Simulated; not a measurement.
# Ba4Zn4F16, PBE: a self-consistent calculation at fixed positions

Program: an electronic-structure code (development build), plane waves with its own PAW datasets. The cell is a slab in vacuum. It was generated, and needn't be a real material.

## Input

Lengths are in Å, energies in eV and positions fractional. Keys for the starting density, mixing and convergence are left out.

```yaml
crystal:
  lattice:
    - [4.19579, 0.0, 0.0]
    - [-0.167124, 5.791711, 0.0]
    - [0.0, 0.0, 29.71796389]
  atoms:
    - { symbol: Ba, position: [0.29513, 0.473947, 0.44631113] }
    - { symbol: Ba, position: [0.666395, 0.401478, 0.67516886] }
    - { symbol: Ba, position: [0.258036, 0.976212, 0.31077575] }
    - { symbol: Ba, position: [0.791811, 0.954339, 0.54367572] }
    - { symbol: Zn, position: [0.722259, 0.984812, 0.41466925] }
    - { symbol: Zn, position: [0.225989, 0.971456, 0.66550839] }
    - { symbol: Zn, position: [0.738851, 0.501833, 0.34001188] }
    - { symbol: Zn, position: [0.255657, 0.456784, 0.580561] }
    - { symbol: F, position: [0.683508, 0.145033, 0.47674246] }
    - { symbol: F, position: [0.195615, 0.081482, 0.71397771] }
    - { symbol: F, position: [0.750809, 0.709501, 0.28602229] }
    - { symbol: F, position: [0.266711, 0.609947, 0.51946576] }
    - { symbol: F, position: [0.724249, 0.720861, 0.46189226] }
    - { symbol: F, position: [0.208274, 0.616997, 0.69987292] }
    - { symbol: F, position: [0.784344, 0.209617, 0.29660877] }
    - { symbol: F, position: [0.317256, 0.209935, 0.53006843] }
    - { symbol: F, position: [0.742324, 0.280022, 0.39088013] }
    - { symbol: F, position: [0.277715, 0.257108, 0.63227092] }
    - { symbol: F, position: [0.729247, 0.797342, 0.36052803] }
    - { symbol: F, position: [0.276007, 0.773324, 0.60595508] }
    - { symbol: F, position: [0.253348, 0.033457, 0.41204116] }
    - { symbol: F, position: [0.70943, 0.928535, 0.664412] }
    - { symbol: F, position: [0.259826, 0.521788, 0.32840568] }
    - { symbol: F, position: [0.699551, 0.440952, 0.59259995] }
kpoints:
  mp_grid: { grid: [4, 3, 1], shift: [0.0, 0.5, 0.0] }
magnetization:
  spin_polarized: false
scf:
  occupations: { method: fermi_dirac, width: 0.012 }
  lower_state_search: "off"
hamiltonian:
  pseudopotentials: { kind: paw }
  xc: pbe
efield:
  axis: 3
  dipole_correction: true
basis:
  ecutwfc: 420
```

## Result

- Free energy: -50030.9325 eV per cell, -2084.6222 eV per atom (its zero depends on the PAW datasets)
- Energy extrapolated to zero smearing: -50030.9325 eV per cell
- Valence electrons: 200
- k-points at the start of the run: 7
- Spin: not polarised

Electrons near each atom are the smooth valence density's integral over a sphere (radii in Å: Ba 1.40, Zn 1.40, F 0.96). The spheres may overlap, only waves up to 11 Å⁻¹ are summed, and the values aren't ionic charges.

| Atom | Electrons |
|---|---|
| Ba 1 | 7.44 |
| Ba 2 | 7.49 |
| Ba 3 | 7.37 |
| Ba 4 | 7.38 |
| Zn 5 | 11.86 |
| Zn 6 | 12.81 |
| Zn 7 | 11.84 |
| Zn 8 | 11.79 |
| F 9 | 6.75 |
| F 10 | 6.87 |
| F 11 | 6.71 |
| F 12 | 6.74 |
| F 13 | 6.74 |
| F 14 | 6.69 |
| F 15 | 6.71 |
| F 16 | 6.72 |
| F 17 | 6.77 |
| F 18 | 6.82 |
| F 19 | 6.79 |
| F 20 | 6.71 |
| F 21 | 6.71 |
| F 22 | 6.71 |
| F 23 | 6.70 |
| F 24 | 6.74 |

Long-wave Fourier components of the smooth valence density, as its integral over the cell times exp(-iG·r), in electrons:

| h k l | d, Å | Re | Im |
|---|---|---|---|
| 0 0 1 | 29.718 | -133 | -1.86 |
| 0 0 2 | 14.859 | 5.94 | 0.78 |
| 0 0 3 | 9.906 | 57.6 | 0.91 |
| 0 0 4 | 7.429 | -26.8 | 0.49 |
| 0 0 5 | 5.944 | -20.9 | -3.39 |
| 0 1 0 | 5.792 | 2.49 | -1.89 |
| 0 1 1 | 5.685 | 4.85 | 7.98 |
| 0 1 -1 | 5.685 | -5.10 | -0.92 |
| 0 1 2 | 5.396 | -6.85 | -2.24 |
| 0 1 -2 | 5.396 | 1.08 | -8.99 |
| 0 1 3 | 5.000 | 1.00 | -17.0 |
| 0 1 -3 | 5.000 | 1.48 | 24.5 |
| 0 0 6 | 4.953 | 17.5 | 2.87 |
| 0 1 4 | 4.568 | 3.97 | 33.8 |

This state isn't known to be the ground state.
